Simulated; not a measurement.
# NiHfSn, PBE0: a self-consistent calculation at fixed positions

Program: an electronic-structure code (development build), plane waves with its own PAW datasets. The cell is a crystal's, with a point defect. It was generated, and needn't be a real material.

## Input

Lengths are in Å, energies in eV and positions fractional. Keys for the starting density, mixing and convergence are left out.

```yaml
crystal:
  lattice:
    - [0.073483, 3.159525, 3.032781]
    - [3.203811, 0.007148, 3.099116]
    - [3.193362, 3.21541, 0.017598]
  atoms:
    - { symbol: Ni, position: [0.528915, 0.485956, 0.456143] }
    - { symbol: Hf, position: [0.227886, 0.28988, 0.243247] }
    - { symbol: Sn, position: [0.977294, 0.078605, 0.989831] }
kpoints:
  mp_grid: { grid: [3, 3, 3], shift: [0, 0, 0] }
magnetization:
  spin_polarized: false
scf:
  occupations: { method: fermi_dirac }
hamiltonian:
  pseudopotentials: { kind: paw }
  xc: pbe0
basis:
  ecutwfc: 420
```

## Result

The hybrid ran on the mesh above. Its free energy and density were then corrected to a 5×5×5 mesh, by adding the change that a PBE run showed between the two meshes.

- Free energy: -27583.3029 eV per cell, -9194.4343 eV per atom (its zero depends on the PAW datasets)
- Valence electrons: 58
- k-points at the start of the run: 14
- Spin: not polarised

Electrons near each atom are the smooth valence density's integral over a sphere (radii in Å: Ni 1.38, Hf 1.40, Sn 1.40). The spheres may overlap, only waves up to 11 Å⁻¹ are summed, and the values aren't ionic charges.

| Atom | Electrons |
|---|---|
| Ni 1 | 17.68 |
| Hf 2 | 24.14 |
| Sn 3 | 12.59 |

Long-wave Fourier components of the smooth valence density, as its integral over the cell times exp(-iG·r), in electrons:

| h k l | d, Å | Re | Im |
|---|---|---|---|
| 1 1 1 | 3.654 | -4.17 | 13.9 |
| 0 1 0 | 3.646 | -11.2 | -24.6 |
| 0 0 1 | 3.626 | -4.01 | -22.7 |
| 1 0 0 | 3.542 | -2.60 | -14.9 |
| 1 0 1 | 3.183 | 4.67 | -0.18 |
| 0 1 1 | 3.160 | 3.29 | 5.19 |
| 1 1 0 | 3.056 | 4.06 | -2.19 |
| 1 1 2 | 2.266 | 30.1 | 3.41 |
| 1 2 1 | 2.228 | 28.3 | -5.45 |
| 0 1 -1 | 2.222 | 29.4 | -9.24 |
| 1 -1 0 | 2.220 | 28.4 | 5.67 |
| 2 1 1 | 2.187 | 30.3 | 0.09 |
| 1 0 -1 | 2.168 | 29.0 | -3.23 |
| 1 0 2 | 1.925 | -7.35 | 8.92 |

This state isn't known to be the ground state.
